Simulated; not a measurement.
# Fe4Al4, PBE: a self-consistent calculation at fixed positions

Program: an electronic-structure code (development build), plane waves with its own PAW datasets. The cell is strained, with displaced atoms. It was generated, and needn't be a real material.

## Input

Lengths are in Å, energies in eV and positions fractional. Keys for the starting density, mixing and convergence are left out.

```yaml
crystal:
  lattice:
    - [2.930451, 2.94229, -2.955464]
    - [-2.830858, 2.906135, 3.018902]
    - [2.902922, 0.081515, 3.00945]
  atoms:
    - { symbol: Fe, position: [0.222522, 0.26274, 0.502119] }
    - { symbol: Fe, position: [0.781102, 0.724174, 0.474897] }
    - { symbol: Fe, position: [0.512965, 0.011138, 0.008587] }
    - { symbol: Fe, position: [0.996008, 0.493631, 0.980923] }
    - { symbol: Al, position: [0.012396, 0.008528, 0.970545] }
    - { symbol: Al, position: [0.492824, 0.484975, 0.996265] }
    - { symbol: Al, position: [0.734085, 0.256824, 0.505945] }
    - { symbol: Al, position: [0.269995, 0.744785, 0.49721] }
kpoints:
  mp_grid: { grid: [4, 4, 4], shift: [0.5, 0.5, 0.5] }
magnetization:
  spin_polarized: false
scf:
  occupations: { method: fermi_dirac }
  lower_state_search: "off"
hamiltonian:
  pseudopotentials: { kind: paw }
  xc: pbe
basis:
  ecutwfc: 420
```

## Result

- Free energy: -20073.6200 eV per cell, -2509.2025 eV per atom (its zero depends on the PAW datasets)
- Energy extrapolated to zero smearing: -20073.4152 eV per cell
- Valence electrons: 76
- k-points at the start of the run: 32
- Spin: not polarised

Electrons near each atom are the smooth valence density's integral over a sphere (radii in Å: Fe 1.40, Al 1.40). The spheres may overlap, only waves up to 11 Å⁻¹ are summed, and the values aren't ionic charges.

| Atom | Electrons |
|---|---|
| Fe 1 | 15.98 |
| Fe 2 | 15.91 |
| Fe 3 | 15.92 |
| Fe 4 | 15.94 |
| Al 5 | 2.56 |
| Al 6 | 2.54 |
| Al 7 | 2.63 |
| Al 8 | 2.53 |

Long-wave Fourier components of the smooth valence density, as its integral over the cell times exp(-iG·r), in electrons:

| h k l | d, Å | Re | Im |
|---|---|---|---|
| 1 0 0 | 4.800 | 4.78 | 1.23 |
| 0 1 0 | 4.756 | -3.52 | -1.94 |
| 0 0 1 | 4.176 | 0.02 | -0.72 |
| 1 -1 0 | 4.147 | -1.25 | -1.07 |
| 0 1 1 | 3.224 | 5.11 | -2.84 |
| 1 0 1 | 3.168 | -2.23 | 3.22 |
| 1 0 -1 | 3.133 | -6.19 | -0.48 |
| 0 1 -1 | 3.059 | 0.88 | 0.52 |
| 1 -1 -1 | 2.998 | -41.8 | 3.55 |
| 1 1 0 | 2.922 | -43.1 | 0.29 |
| 1 -1 1 | 2.890 | -42.5 | -0.82 |
| 2 -1 0 | 2.509 | 9.69 | -1.69 |
| 1 -2 0 | 2.490 | -8.31 | -0.33 |
| 1 1 1 | 2.440 | 0.28 | 2.28 |

This state isn't known to be the ground state.
